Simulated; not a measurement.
# WGa2, HSE06: a self-consistent calculation at fixed positions

Program: an electronic-structure code (development build), plane waves with its own PAW datasets. The cell is a known structure type with other elements put in, at an estimated volume. It was generated, and needn't be a real material.

## Input

Lengths are in Å, energies in eV and positions fractional. Keys for the starting density, mixing and convergence are left out.

```yaml
crystal:
  lattice:
    - [0.0, 3.333061, 0.0]
    - [3.333061, 0.0, 0.0]
    - [1.666531, 1.666531, -4.0885]
  atoms:
    - { symbol: W, position: [0.0, 0.0, 0.0] }
    - { symbol: Ga, position: [0.333, 0.333, 0.334] }
    - { symbol: Ga, position: [0.667, 0.667, 0.666] }
kpoints:
  mp_grid: { grid: [4, 4, 3], shift: [0, 0, 0] }
magnetization:
  spin_polarized: false
scf:
  occupations: { method: gaussian, width: 0.0166 }
hamiltonian:
  pseudopotentials: { kind: paw }
  xc: hse06
basis:
  ecutwfc: 420
```

## Result

The hybrid ran on the mesh above. Its free energy and density were then corrected to a 6×6×5 mesh, by adding the change that a PBE run showed between the two meshes.

- Free energy: -17951.6189 eV per cell, -5983.8730 eV per atom (its zero depends on the PAW datasets)
- Valence electrons: 40
- k-points at the start of the run: 17
- Spin: not polarised

Electrons near each atom are the smooth valence density's integral over a sphere (radii in Å: W 1.40, Ga 1.40). The spheres may overlap, only waves up to 11 Å⁻¹ are summed, and the values aren't ionic charges.

| Atom | Electrons |
|---|---|
| W 1 | 12.48 |
| Ga 2 | 12.44 |
| Ga 3 | 12.44 |

Long-wave Fourier components of the smooth valence density, as its integral over the cell times exp(-iG·r), in electrons:

| h k l | d, Å | Re | Im |
|---|---|---|---|
| 0 0 1 | 4.088 | -0.81 | 0.00 |
| 0 1 0 | 3.087 | -1.67 | 0.00 |
| 0 1 1 | 3.087 | -1.66 | 0.00 |
| 1 0 0 | 3.087 | -1.67 | 0.00 |
| 1 0 1 | 3.087 | -1.66 | 0.00 |
| 1 1 1 | 2.357 | 20.8 | 0.00 |
| 1 -1 0 | 2.357 | 20.8 | 0.00 |
| 0 1 2 | 2.110 | 18.7 | 0.00 |
| 0 1 -1 | 2.110 | 18.7 | 0.00 |
| 1 0 2 | 2.110 | 18.7 | 0.00 |
| 1 0 -1 | 2.110 | 18.7 | 0.00 |
| 0 0 2 | 2.044 | -2.97 | 0.00 |
| 1 1 0 | 2.042 | -3.13 | 0.00 |
| 1 1 2 | 2.042 | -3.12 | 0.00 |

This state isn't known to be the ground state.
